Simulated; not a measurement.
# Li8H8Rh2, r2SCAN: a self-consistent calculation at fixed positions

Program: an electronic-structure code (development build), plane waves with its own PAW datasets. The cell is a crystal's, with a point defect. It was generated, and needn't be a real material.

## Input

Lengths are in Å, energies in eV and positions fractional. Keys for the starting density, mixing and convergence are left out.

```yaml
crystal:
  lattice:
    - [-6.266766, 0.049522, 4.146351]
    - [3.142472, -3.232929, 2.049026]
    - [3.137158, 3.271822, 2.117148]
  atoms:
    - { symbol: Li, position: [0.298646, 0.517973, 0.923649] }
    - { symbol: Li, position: [0.792847, 0.97862, 0.425011] }
    - { symbol: Li, position: [0.121421, 0.480394, 0.302444] }
    - { symbol: H, position: [0.601542, 0.979918, 0.8257] }
    - { symbol: Li, position: [0.17509, 0.029993, 0.592058] }
    - { symbol: Li, position: [0.713557, 0.489685, 0.071419] }
    - { symbol: Li, position: [0.393504, 0.003989, 0.233332] }
    - { symbol: Li, position: [0.89763, 0.483736, 0.728397] }
    - { symbol: H, position: [0.470281, 0.241288, 0.825904] }
    - { symbol: H, position: [0.963603, 0.749569, 0.333638] }
    - { symbol: H, position: [0.146212, 0.783762, 0.933428] }
    - { symbol: H, position: [0.657689, 0.296068, 0.464784] }
    - { symbol: H, position: [0.016772, 0.244112, 0.670369] }
    - { symbol: H, position: [0.508706, 0.719653, 0.180763] }
    - { symbol: H, position: [0.340812, 0.682735, 0.54981] }
    - { symbol: Li, position: [0.866266, 0.237357, 0.041923] }
    - { symbol: Rh, position: [0.003741, 0.975963, 0.020668] }
    - { symbol: Rh, position: [0.504574, 0.512781, 0.509646] }
kpoints:
  mp_grid: { grid: [3, 4, 4], shift: [0.5, 0.5, 0.0] }
magnetization:
  spin_polarized: false
scf:
  occupations: { method: cold, width: 0.0167 }
  lower_state_search: "off"
hamiltonian:
  pseudopotentials: { kind: paw }
  xc: r2scan
basis:
  ecutwfc: 500
```

## Result

- Free energy: -14599.8156 eV per cell, -811.1009 eV per atom (its zero depends on the PAW datasets)
- Energy extrapolated to zero smearing: -14599.8155 eV per cell
- Valence electrons: 66
- k-points at the start of the run: 24
- Spin: not polarised

Electrons near each atom are the smooth valence density's integral over a sphere (radii in Å: Li 1.40, H 0.66, Rh 1.40). The spheres may overlap, only waves up to 11 Å⁻¹ are summed, and the values aren't ionic charges.

| Atom | Electrons |
|---|---|
| Li 1 | 2.77 |
| Li 2 | 2.75 |
| Li 3 | 2.93 |
| H 4 | 0.51 |
| Li 5 | 2.81 |
| Li 6 | 2.76 |
| Li 7 | 2.72 |
| Li 8 | 2.97 |
| H 9 | 0.61 |
| H 10 | 0.65 |
| H 11 | 0.67 |
| H 12 | 0.64 |
| H 13 | 0.64 |
| H 14 | 0.66 |
| H 15 | 0.68 |
| Li 16 | 4.08 |
| Rh 17 | 16.38 |
| Rh 18 | 16.25 |

Long-wave Fourier components of the smooth valence density, as its integral over the cell times exp(-iG·r), in electrons:

| h k l | d, Å | Re | Im |
|---|---|---|---|
| 1 0 0 | 6.919 | 3.00 | 0.17 |
| 0 0 1 | 4.785 | 0.96 | -2.36 |
| 0 1 0 | 4.706 | -1.82 | 1.24 |
| 1 -1 0 | 4.519 | 22.4 | -0.50 |
| 1 0 -1 | 4.511 | 24.3 | 1.62 |
| 1 -1 -1 | 3.740 | -2.79 | -2.51 |
| 1 0 1 | 3.536 | 22.5 | -0.72 |
| 0 1 1 | 3.469 | 20.6 | -3.39 |
| 1 1 0 | 3.469 | 24.1 | -1.60 |
| 2 0 0 | 3.459 | 20.8 | 1.14 |
| 0 1 -1 | 3.252 | 16.5 | 3.23 |
| 2 -1 0 | 3.252 | -0.28 | -1.92 |
| 2 0 -1 | 3.221 | -0.12 | 2.74 |
| 2 -1 -1 | 3.137 | 17.2 | 0.91 |

This state isn't known to be the ground state.
